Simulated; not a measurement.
# Si2La2Ru2, r2SCAN: a self-consistent calculation at fixed positions

Program: an electronic-structure code (development build), plane waves with its own PAW datasets. The cell is strained, with displaced atoms. It was generated, and needn't be a real material.

## Input

Lengths are in Å, energies in eV and positions fractional. Keys for the starting density, mixing and convergence are left out.

```yaml
crystal:
  lattice:
    - [4.229647, -0.003117, -0.016767]
    - [-0.003117, 4.193629, -0.004734]
    - [-0.028182, -0.007957, 7.170411]
  atoms:
    - { symbol: Si, position: [0.186567, 0.269532, 0.169913] }
    - { symbol: Si, position: [0.741022, 0.72808, 0.874646] }
    - { symbol: La, position: [0.285097, 0.196607, 0.666422] }
    - { symbol: La, position: [0.779145, 0.819258, 0.281131] }
    - { symbol: Ru, position: [0.772339, 0.315052, 0.010431] }
    - { symbol: Ru, position: [0.292263, 0.790623, 0.010615] }
kpoints:
  mp_grid: { grid: [4, 4, 3], shift: [0.0, 0.0, 0.0] }
magnetization:
  spin_polarized: false
scf:
  occupations: { method: gaussian, width: 0.0188 }
  lower_state_search: "off"
hamiltonian:
  pseudopotentials: { kind: paw }
  xc: r2scan
basis:
  ecutwfc: 500
```

## Result

- Free energy: -25590.4651 eV per cell, -4265.0775 eV per atom (its zero depends on the PAW datasets)
- Energy extrapolated to zero smearing: -25590.4644 eV per cell
- Valence electrons: 62
- k-points at the start of the run: 26
- Spin: not polarised

Electrons near each atom are the smooth valence density's integral over a sphere (radii in Å: Si 1.40, La 1.40, Ru 1.40). The spheres may overlap, only waves up to 11 Å⁻¹ are summed, and the values aren't ionic charges.

| Atom | Electrons |
|---|---|
| Si 1 | 4.23 |
| Si 2 | 4.67 |
| La 3 | 8.20 |
| La 4 | 8.49 |
| Ru 5 | 15.94 |
| Ru 6 | 15.69 |

Long-wave Fourier components of the smooth valence density, as its integral over the cell times exp(-iG·r), in electrons:

| h k l | d, Å | Re | Im |
|---|---|---|---|
| 0 0 1 | 7.170 | 26.8 | -3.56 |
| 1 0 0 | 4.229 | -0.96 | 0.63 |
| 0 1 0 | 4.194 | 2.36 | 0.44 |
| 1 0 -1 | 3.656 | -7.80 | 4.94 |
| 1 0 1 | 3.631 | 6.22 | -0.26 |
| 0 1 -1 | 3.623 | -9.56 | 3.08 |
| 0 1 1 | 3.616 | 3.17 | 1.92 |
| 0 0 2 | 3.585 | 13.5 | -5.21 |
| 1 -1 0 | 2.980 | -9.72 | -3.06 |
| 1 1 0 | 2.976 | 7.29 | -8.76 |
| 1 -1 -1 | 2.756 | -21.5 | -1.77 |
| 1 1 -1 | 2.755 | 15.1 | -8.59 |
| 1 -1 1 | 2.748 | -16.1 | -1.06 |
| 1 0 -2 | 2.745 | 3.94 | -1.46 |

This state isn't known to be the ground state.
